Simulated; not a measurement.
# NPC2OH5, a composed functional: a self-consistent calculation at fixed positions

Program: an electronic-structure code (development build), plane waves with its own PAW datasets. The system is an isolated atom, molecule or cluster in a periodic box.

## Input

Lengths are in Å, energies in eV and positions fractional. Keys for the starting density, mixing and convergence are left out.

```yaml
crystal:
  lattice:
    - [11.468326, 0.0, 0.0]
    - [0.0, 13.046268, 0.0]
    - [0.0, 0.0, 12.132197]
  atoms:
    - { symbol: "N", position: [0.616565395, 0.537446037, 0.543042937] }
    - { symbol: P, position: [0.604709586, 0.451643974, 0.424291846] }
    - { symbol: C, position: [0.490887049, 0.381121097, 0.404276014], spin: 1.0 }
    - { symbol: O, position: [0.553034635, 0.616880059, 0.525725067] }
    - { symbol: C, position: [0.433880131, 0.597267273, 0.573559972] }
    - { symbol: H, position: [0.588319643, 0.492801851, 0.611102341] }
    - { symbol: H, position: [0.489700347, 0.331751403, 0.340178387] }
    - { symbol: H, position: [0.436060254, 0.582597675, 0.659821613] }
    - { symbol: H, position: [0.383434605, 0.668248597, 0.562209201] }
    - { symbol: H, position: [0.39730041, 0.536284649, 0.528639687] }
kpoints:
  mp_grid: { grid: [1, 1, 1], shift: [0.0, 0.0, 0.0] }
magnetization:
  spin_polarized: true
scf:
  occupations: { method: gaussian, width: 0.0228 }
hamiltonian:
  pseudopotentials: { kind: paw }
  xc: { exchange: { pbe: 0.54, b88: 0.46 }, correlation: vwn5 }
basis:
  ecutwfc: 420
```

## Result

- Free energy: -2329.8628 eV per cell, -232.9863 eV per atom (its zero depends on the PAW datasets)
- Energy extrapolated to zero smearing: -2329.8628 eV per cell
- Valence electrons: 29
- k-points at the start of the run: 1
- Spin: collinear
- Total spin moment of the cell: about 1.0 μB

Electrons near each atom are the smooth valence density's integral over a sphere (radii in Å: N 1.02, P 1.39, C 1.06, O 0.95, H 0.66). The spheres may overlap, only waves up to 11 Å⁻¹ are summed, and the values aren't ionic charges. The spin moments are the program's own, from other spheres that don't overlap.

| Atom | Electrons | Spin moment, μB |
|---|---|---|
| N 1 | 5.66 | 0.03 |
| P 2 | 5.24 | 0.03 |
| C 3 | 4.09 | 0.11 |
| O 4 | 6.05 | 0.03 |
| C 5 | 4.65 | 0.00 |
| H 6 | 0.90 | 0.00 |
| H 7 | 0.96 | 0.00 |
| H 8 | 0.92 | 0.00 |
| H 9 | 0.88 | 0.00 |
| H 10 | 0.94 | 0.00 |

Long-wave Fourier components of the smooth valence density, as its integral over the cell times exp(-iG·r), in electrons:

| h k l | d, Å | Re | Im |
|---|---|---|---|
| 0 1 0 | 13.046 | -23.4 | 3.93 |
| 0 0 1 | 12.132 | -25.0 | 0.67 |
| 1 0 0 | 11.468 | -24.3 | 5.19 |
| 0 1 1 | 8.884 | 14.9 | -5.18 |
| 0 1 -1 | 8.884 | 25.5 | -3.35 |
| 1 1 0 | 8.614 | 19.5 | -8.20 |
| 1 -1 0 | 8.614 | 19.1 | -1.78 |
| 1 0 1 | 8.334 | 21.8 | -5.24 |
| 1 0 -1 | 8.334 | 20.0 | -4.46 |
| 1 1 1 | 7.023 | -12.6 | 8.95 |
| 1 1 -1 | 7.023 | -20.7 | 7.39 |
| 1 -1 1 | 7.023 | -22.0 | 1.62 |
| 1 -1 -1 | 7.023 | -11.4 | 0.46 |
| 0 2 0 | 6.523 | 10.5 | -6.22 |

This state isn't known to be the ground state.
